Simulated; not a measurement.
# Sb2Cd2Br2S4, PBE: a self-consistent calculation at fixed positions

Program: an electronic-structure code (development build), plane waves with its own PAW datasets. The cell is disordered. It was generated, and needn't be a real material.

## Input

Lengths are in Å, energies in eV and positions fractional. Keys for the starting density, mixing and convergence are left out.

```yaml
crystal:
  lattice:
    - [6.833513, -1.109485, -1.470976]
    - [0.219199, 6.338248, -1.866508]
    - [-0.469849, -0.155572, 6.260976]
  atoms:
    - { symbol: Sb, position: [0.735669, 0.716865, 0.92313] }
    - { symbol: Sb, position: [0.328497, 0.215179, 0.001314] }
    - { symbol: Cd, position: [0.266187, 0.671053, 0.904473] }
    - { symbol: Cd, position: [0.772608, 0.226421, 0.933943] }
    - { symbol: Br, position: [0.240165, 0.612245, 0.378472] }
    - { symbol: Br, position: [0.125612, 0.008871, 0.282338] }
    - { symbol: S, position: [0.987187, 0.896686, 0.625775] }
    - { symbol: S, position: [0.489251, 0.324141, 0.529496] }
    - { symbol: S, position: [0.943141, 0.368832, 0.472762] }
    - { symbol: S, position: [0.600256, 0.922101, 0.397963] }
kpoints:
  mp_grid: { grid: [3, 3, 3], shift: [0.0, 0.5, 0.0] }
magnetization:
  spin_polarized: false
scf:
  occupations: { method: fermi_dirac }
  lower_state_search: "off"
hamiltonian:
  pseudopotentials: { kind: paw }
  xc: pbe
basis:
  ecutwfc: 420
```

## Result

- Free energy: -38647.2610 eV per cell, -3864.7261 eV per atom (its zero depends on the PAW datasets)
- Energy extrapolated to zero smearing: -38647.1244 eV per cell
- Valence electrons: 108
- k-points at the start of the run: 14
- Spin: not polarised

Electrons near each atom are the smooth valence density's integral over a sphere (radii in Å: Sb 1.40, Cd 1.40, Br 1.40, S 1.32). The spheres may overlap, only waves up to 11 Å⁻¹ are summed, and the values aren't ionic charges.

| Atom | Electrons |
|---|---|
| Sb 1 | 12.75 |
| Sb 2 | 12.76 |
| Cd 3 | 18.50 |
| Cd 4 | 18.48 |
| Br 5 | 5.93 |
| Br 6 | 5.95 |
| S 7 | 4.96 |
| S 8 | 4.97 |
| S 9 | 4.91 |
| S 10 | 4.91 |

Long-wave Fourier components of the smooth valence density, as the integral over the cell of the density times exp(-iG·r), in electrons:

| h k l | d, Å | Re | Im |
|---|---|---|---|
| 1 0 0 | 6.718 | -1.54 | -3.64 |
| 0 1 0 | 6.211 | -1.71 | -1.30 |
| 0 0 1 | 5.683 | 32.5 | 14.2 |
| 1 0 -1 | 5.205 | 1.46 | 2.66 |
| 0 1 -1 | 5.147 | 2.85 | 3.63 |
| 1 -1 0 | 4.968 | -9.13 | 5.27 |
| 1 1 -1 | 4.417 | 11.2 | -9.22 |
| 1 1 0 | 4.239 | 14.3 | 9.32 |
| 1 -1 1 | 3.820 | -7.66 | -3.41 |
| 1 0 1 | 3.798 | -12.3 | 1.57 |
| 1 -1 -1 | 3.666 | -2.33 | 7.30 |
| 0 1 1 | 3.627 | -7.68 | -8.34 |
| 2 0 -1 | 3.387 | -35.9 | 26.9 |
| 2 0 0 | 3.359 | -36.6 | 9.34 |

This state isn't known to be the ground state.
